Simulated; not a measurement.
# Si2NPb2, r2SCAN: a self-consistent calculation at fixed positions

Program: an electronic-structure code (development build), plane waves with its own PAW datasets. The cell is a known structure type with other elements put in, then strained and with its atoms displaced. It was generated, and needn't be a real material.

## Input

Lengths are in Å, energies in eV and positions fractional. Keys for the starting density, mixing and convergence are left out.

```yaml
crystal:
  lattice:
    - [-0.079384, 4.5459, -0.004019]
    - [4.460675, -0.079384, -0.03311]
    - [2.229402, 2.237963, -5.327034]
  atoms:
    - { symbol: Si, position: [0.369584, 0.39914, 0.257411] }
    - { symbol: Si, position: [0.623648, 0.658151, 0.743578] }
    - { symbol: "N", position: [0.035746, 0.021047, 0.992547] }
    - { symbol: Pb, position: [0.694402, 0.205204, 0.518791] }
    - { symbol: Pb, position: [0.22827, 0.71279, 0.531981] }
kpoints:
  mp_grid: { grid: [4, 5, 4], shift: [0.5, 0.0, 0.5] }
magnetization:
  spin_polarized: false
scf:
  occupations: { method: methfessel_paxton, width: 0.0857 }
  lower_state_search: "off"
hamiltonian:
  pseudopotentials: { kind: paw }
  xc: r2scan
basis:
  ecutwfc: 500
```

## Result

- Free energy: -25494.3267 eV per cell, -5098.8653 eV per atom (its zero depends on the PAW datasets)
- Energy extrapolated to zero smearing: -25494.3257 eV per cell
- Valence electrons: 41
- k-points at the start of the run: 40
- Spin: not polarised

Electrons near each atom are the smooth valence density's integral over a sphere (radii in Å: Si 1.40, N 1.02, Pb 1.40). The spheres may overlap, only waves up to 11 Å⁻¹ are summed, and the values aren't ionic charges.

| Atom | Electrons |
|---|---|
| Si 1 | 3.25 |
| Si 2 | 3.56 |
| N 3 | 4.21 |
| Pb 4 | 12.37 |
| Pb 5 | 12.32 |

Long-wave Fourier components of the smooth valence density, as its integral over the cell times exp(-iG·r), in electrons:

| h k l | d, Å | Re | Im |
|---|---|---|---|
| 0 0 1 | 5.308 | -17.6 | 3.73 |
| 1 0 1 | 4.181 | 4.19 | -0.54 |
| 1 0 0 | 4.174 | -0.76 | -1.46 |
| 0 1 1 | 4.132 | 0.13 | 0.02 |
| 0 1 0 | 4.089 | 1.87 | 0.09 |
| 1 -1 0 | 3.240 | -10.0 | 0.42 |
| 1 1 1 | 3.128 | -8.91 | -6.57 |
| 1 0 2 | 2.795 | 1.80 | -0.22 |
| 0 1 2 | 2.792 | 5.83 | -0.51 |
| 1 0 -1 | 2.789 | 5.12 | -0.41 |
| 1 -1 -1 | 2.777 | 16.5 | 1.51 |
| 1 -1 1 | 2.754 | 16.1 | -2.49 |
| 0 1 -1 | 2.752 | 4.48 | -0.70 |
| 1 1 2 | 2.709 | 15.6 | 1.63 |

This state isn't known to be the ground state.
